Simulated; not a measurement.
# SrFe2As2, PBE with spin-orbit coupling: a self-consistent calculation at fixed positions

Program: an electronic-structure code (development build), plane waves with its own PAW datasets. The cell matches entry 9016374 of the Crystallography Open Database, at 0.979 times its volume per atom.

## Input

Lengths are in Å, energies in eV and positions fractional. Keys for the starting density, mixing and convergence are left out.

```yaml
crystal:
  lattice:
    - [-1.94805954, 1.94805954, 6.13780479]
    - [1.94805954, -1.94805954, 6.13780479]
    - [1.94805954, 1.94805954, -6.13780479]
  atoms:
    - { symbol: Sr, position: [0.0, 0.0, 0.0] }
    - { symbol: Fe, position: [0.25, 0.75, 0.5], spin: 4, spin_axis: [0.28956, 0.28956, -0.91231] }
    - { symbol: Fe, position: [0.75, 0.25, 0.5], spin: -4, spin_axis: [0.28956, 0.28956, -0.91231] }
    - { symbol: As, position: [0.36, 0.36, 0.0] }
    - { symbol: As, position: [0.64, 0.64, 0.0] }
kpoints:
  mp_grid: { grid: [5, 5, 6], shift: [0.5, 0.5, 0.5] }
magnetization:
  noncollinear: true
  spin_orbit: true
scf:
  occupations: { method: fermi_dirac, width: 0.0163 }
hamiltonian:
  pseudopotentials: { kind: paw_fr }
  xc: pbe
basis:
  ecutwfc: 420
```

## Result

- Free energy: -22221.3373 eV per cell, -4444.2675 eV per atom (its zero depends on the PAW datasets)
- Energy extrapolated to zero smearing: -22221.3355 eV per cell
- Valence electrons: 72
- k-points at the start of the run: 90
- Spin: spinor wavefunctions
- Total spin moment of the cell: about (0.0, 0.0, 0.0) μB

Electrons near each atom are the smooth valence density's integral over a sphere (radii in Å: Sr 1.40, Fe 1.40, As 1.40). The spheres may overlap, only waves up to 11 Å⁻¹ are summed, and the values aren't ionic charges. The spin moments are the program's own, under a smooth weight round each atom that overlaps its neighbours', so an atom can show some of a neighbour's spin and they needn't add up to the total.

| Atom | Electrons | Spin moment (x, y, z), μB |
|---|---|---|
| Sr 1 | 8.07 | 0.00, 0.00, 0.00 |
| Fe 2 | 15.93 | -1.10, -1.10, -0.06 |
| Fe 3 | 15.93 | 1.10, 1.10, 0.06 |
| As 4 | 14.43 | 0.00, 0.00, 0.00 |
| As 5 | 14.43 | 0.00, 0.00, 0.00 |

Long-wave Fourier components of the smooth valence density, as its integral over the cell times exp(-iG·r), in electrons:

| h k l | d, Å | Re | Im |
|---|---|---|---|
| 1 1 -1 | 6.138 | -26.4 | 0.00 |
| 0 1 0 | 3.714 | -8.79 | 0.00 |
| 0 1 -1 | 3.714 | -8.79 | 0.00 |
| 1 0 0 | 3.714 | -8.79 | 0.00 |
| 1 0 -1 | 3.714 | -8.79 | 0.00 |
| 2 2 -2 | 3.069 | 8.79 | 0.00 |
| 1 2 -1 | 2.822 | 21.1 | 0.00 |
| 1 2 -2 | 2.822 | 21.1 | 0.00 |
| 2 1 -2 | 2.822 | 21.1 | 0.00 |
| 2 1 -1 | 2.822 | 21.1 | 0.00 |
| 0 0 1 | 2.755 | 1.45 | 0.00 |
| 1 -1 0 | 2.755 | 1.45 | 0.00 |
| 0 2 -1 | 2.513 | 20.8 | 0.00 |
| 1 1 0 | 2.513 | 20.8 | 0.00 |

This state isn't known to be the ground state.
